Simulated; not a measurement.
# O6V4, PBE: a self-consistent calculation at fixed positions

Program: an electronic-structure code (development build), plane waves with its own PAW datasets. The cell is strained, with displaced atoms. It was generated, and needn't be a real material.

## Input

Lengths are in Å, energies in eV and positions fractional. Keys for the starting density, mixing and convergence are left out.

```yaml
crystal:
  lattice:
    - [4.27479062, 2.4832223, 0.00171956]
    - [4.27350896, -2.48101874, -0.00179004]
    - [5.53800427, -0.00183289, -4.61492929]
  atoms:
    - { symbol: O, position: [0.18339373, 0.49180397, 0.25847728] }
    - { symbol: O, position: [0.48891827, 0.80833237, 0.26097348] }
    - { symbol: O, position: [0.79968259, 0.49403888, 0.75794346] }
    - { symbol: O, position: [0.51008961, 0.19253359, 0.73980602] }
    - { symbol: O, position: [0.19092381, 0.81536151, 0.7473596] }
    - { symbol: O, position: [0.81151693, 0.18728691, 0.25553943] }
    - { symbol: V, position: [0.77510553, 0.76858043, 0.95447885] }
    - { symbol: V, position: [0.2263688, 0.23157646, 0.54741381] }
    - { symbol: V, position: [0.21933562, 0.23078662, 0.04516333] }
    - { symbol: V, position: [0.77154329, 0.76871627, 0.45584577] }
kpoints:
  mp_grid: { grid: [5, 5, 4], shift: [0.5, 0.5, 0.5] }
magnetization:
  spin_polarized: false
scf:
  occupations: { method: fermi_dirac }
  lower_state_search: "off"
hamiltonian:
  pseudopotentials: { kind: paw }
  xc: pbe
basis:
  ecutwfc: 420
```

## Result

- Free energy: -15050.6834 eV per cell, -1505.0683 eV per atom (its zero depends on the PAW datasets)
- Energy extrapolated to zero smearing: -15050.5746 eV per cell
- Valence electrons: 88
- k-points at the start of the run: 50
- Spin: not polarised

Electrons near each atom are the smooth valence density's integral over a sphere (radii in Å: O 0.95, V 1.40). The spheres may overlap, only waves up to 11 Å⁻¹ are summed, and the values aren't ionic charges.

| Atom | Electrons |
|---|---|
| O 1 | 5.79 |
| O 2 | 5.72 |
| O 3 | 5.76 |
| O 4 | 5.74 |
| O 5 | 6.29 |
| O 6 | 6.32 |
| V 7 | 14.35 |
| V 8 | 14.69 |
| V 9 | 14.55 |
| V 10 | 14.55 |

Long-wave Fourier components of the smooth valence density, as its integral over the cell times exp(-iG·r), in electrons:

| h k l | d, Å | Re | Im |
|---|---|---|---|
| 0 0 1 | 4.615 | -0.97 | 0.23 |
| 1 1 1 | 4.122 | -0.09 | -0.04 |
| 0 1 1 | 4.080 | 0.02 | 0.06 |
| 1 0 1 | 4.079 | 0.38 | -0.23 |
| 1 0 0 | 3.679 | 3.31 | 0.20 |
| 0 1 0 | 3.674 | 1.96 | -0.48 |
| 1 1 2 | 3.580 | -37.7 | 0.17 |
| 1 1 0 | 2.736 | -27.1 | -0.81 |
| 0 1 2 | 2.673 | -12.0 | -0.27 |
| 1 0 2 | 2.670 | -10.4 | 0.20 |
| 1 -1 0 | 2.482 | 17.1 | 0.28 |
| 2 1 2 | 2.471 | -7.86 | -0.10 |
| 1 2 2 | 2.470 | -6.18 | 0.05 |
| 1 0 -1 | 2.347 | 1.27 | 0.72 |

This state isn't known to be the ground state.
